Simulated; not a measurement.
# B2C4N2, a composed functional: a self-consistent calculation at fixed positions

Program: an electronic-structure code (development build), plane waves with its own PAW datasets. The cell is a known structure type with other elements put in, at an estimated volume, with no exact symmetry. It was generated, and needn't be a real material.

## Input

Lengths are in Å, energies in eV and positions fractional. Keys for the starting density, mixing and convergence are left out.

```yaml
crystal:
  lattice:
    - [2.53576923, -0.00035697, -0.00141206]
    - [-0.00070702, 5.02403573, -0.00541586]
    - [-0.00200338, -0.00388118, 3.6055127]
  atoms:
    - { symbol: B, position: [0.489622, 0.001417, 0.102748] }
    - { symbol: B, position: [0.470031, 0.503306, 0.136159] }
    - { symbol: C, position: [0.98614, 0.994869, 0.862277] }
    - { symbol: C, position: [0.991119, 0.485468, 0.866357] }
    - { symbol: C, position: [0.004234, 0.246923, 0.636108] }
    - { symbol: C, position: [0.987389, 0.752441, 0.623813] }
    - { symbol: "N", position: [0.492888, 0.244667, 0.362725] }
    - { symbol: "N", position: [0.505971, 0.760609, 0.378911] }
kpoints:
  mp_grid: { grid: [5, 2, 3], shift: [0, 0, 0] }
magnetization:
  spin_polarized: false
scf:
  occupations: { method: gaussian, width: 0.1925 }
hamiltonian:
  pseudopotentials: { kind: paw }
  xc:
    exchange: pbe
    correlation: pbe
    exx: { coeff: 0.496, omega: 0.334 }
basis:
  ecutwfc: 420
```

## Result

The hybrid ran on the mesh above. Its free energy and density were then corrected to a 7×4×5 mesh, by adding the change that a PBE run showed between the two meshes.

- Free energy: -2084.3754 eV per cell, -260.5469 eV per atom (its zero depends on the PAW datasets)
- Valence electrons: 32
- k-points at the start of the run: 16
- Spin: not polarised

Electrons near each atom are the smooth valence density's integral over a sphere (radii in Å: B 1.15, C 1.06, N 1.02). The spheres may overlap, only waves up to 11 Å⁻¹ are summed, and the values aren't ionic charges.

| Atom | Electrons |
|---|---|
| B 1 | 4.51 |
| B 2 | 4.33 |
| C 3 | 4.93 |
| C 4 | 4.74 |
| C 5 | 4.58 |
| C 6 | 4.59 |
| N 7 | 5.44 |
| N 8 | 5.50 |

Long-wave Fourier components of the smooth valence density, as the integral over the cell of the density times exp(-iG·r), in electrons:

| h k l | d, Å | Re | Im |
|---|---|---|---|
| 0 1 0 | 5.024 | 0.56 | -0.19 |
| 0 0 1 | 3.606 | -2.32 | 0.30 |
| 0 1 -1 | 2.932 | -0.11 | -0.50 |
| 0 1 1 | 2.926 | -0.15 | -0.36 |
| 1 0 0 | 2.536 | -0.25 | 0.10 |
| 0 2 0 | 2.512 | -2.95 | 0.62 |
| 1 -1 0 | 2.264 | 0.17 | 0.25 |
| 1 1 0 | 2.264 | -0.54 | 0.05 |
| 1 0 -1 | 2.075 | 2.65 | -8.23 |
| 1 0 1 | 2.073 | 1.99 | 8.18 |
| 0 2 -1 | 2.063 | 7.84 | -2.53 |
| 0 2 1 | 2.059 | 7.45 | 2.77 |
| 1 1 -1 | 1.919 | -0.02 | -0.08 |
| 1 -1 -1 | 1.917 | 0.06 | -0.10 |

This state isn't known to be the ground state.
